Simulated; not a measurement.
# Sb4Nb2, HSE06: a self-consistent calculation at fixed positions

Program: an electronic-structure code (development build), plane waves with its own PAW datasets. The cell matches entry 2310580 of the Crystallography Open Database, at 1.029 times its volume per atom.

## Input

Lengths are in Å, energies in eV and positions fractional. Keys for the starting density, mixing and convergence are left out.

```yaml
crystal:
  lattice:
    - [5.16840947, 1.83329879, 0.0]
    - [5.16840947, -1.83329879, 0.0]
    - [4.21519909, 0.0, -7.28038543]
  atoms:
    - { symbol: Sb, position: [0.142, 0.142, 0.973] }
    - { symbol: Sb, position: [0.858, 0.858, 0.027] }
    - { symbol: Nb, position: [0.843, 0.843, 0.696], spin: 1.0 }
    - { symbol: Nb, position: [0.157, 0.157, 0.304], spin: 1.0 }
    - { symbol: Sb, position: [0.596, 0.596, 0.607] }
    - { symbol: Sb, position: [0.404, 0.404, 0.393] }
kpoints:
  mp_grid: { grid: [3, 3, 2], shift: [0, 0, 0] }
magnetization:
  spin_polarized: true
scf:
  occupations: { method: gaussian, width: 0.0265 }
hamiltonian:
  pseudopotentials: { kind: paw }
  xc: hse06
basis:
  ecutwfc: 420
```

## Result

The hybrid ran on the mesh above. Its free energy and density were then corrected to a 5×5×3 mesh, by adding the change that a PBE run showed between the two meshes.

- Free energy: -35065.6531 eV per cell, -5844.2755 eV per atom (its zero depends on the PAW datasets)
- Valence electrons: 86
- k-points at the start of the run: 8
- Spin: collinear, with every site's spin moment under 0.01 μB

Electrons near each atom are the smooth valence density's integral over a sphere (radii in Å: Sb 1.40, Nb 1.40). The spheres may overlap, only waves up to 11 Å⁻¹ are summed, and the values aren't ionic charges.

| Atom | Electrons |
|---|---|
| Sb 1 | 13.24 |
| Sb 2 | 13.24 |
| Nb 3 | 11.23 |
| Nb 4 | 11.23 |
| Sb 5 | 13.19 |
| Sb 6 | 13.19 |

Long-wave Fourier components of the smooth valence density, as its integral over the cell times exp(-iG·r), in electrons:

| h k l | d, Å | Re | Im |
|---|---|---|---|
| 0 0 1 | 7.280 | -2.17 | 0.00 |
| 1 1 1 | 5.125 | -8.68 | 0.00 |
| 1 1 0 | 4.473 | -4.10 | 0.00 |
| 1 1 2 | 3.956 | 0.16 | 0.00 |
| 0 0 2 | 3.640 | 11.2 | 0.00 |
| 0 1 0 | 3.393 | 4.57 | 0.00 |
| 1 0 0 | 3.393 | 4.57 | 0.00 |
| 0 1 1 | 3.327 | 5.45 | 0.00 |
| 1 0 1 | 3.327 | 5.45 | 0.00 |
| 1 1 -1 | 3.168 | -8.75 | 0.00 |
| 0 1 -1 | 2.873 | 33.1 | 0.00 |
| 1 0 -1 | 2.873 | 33.1 | 0.00 |
| 1 1 3 | 2.801 | 23.4 | 0.00 |
| 0 1 2 | 2.757 | 21.2 | 0.00 |

This state isn't known to be the ground state.
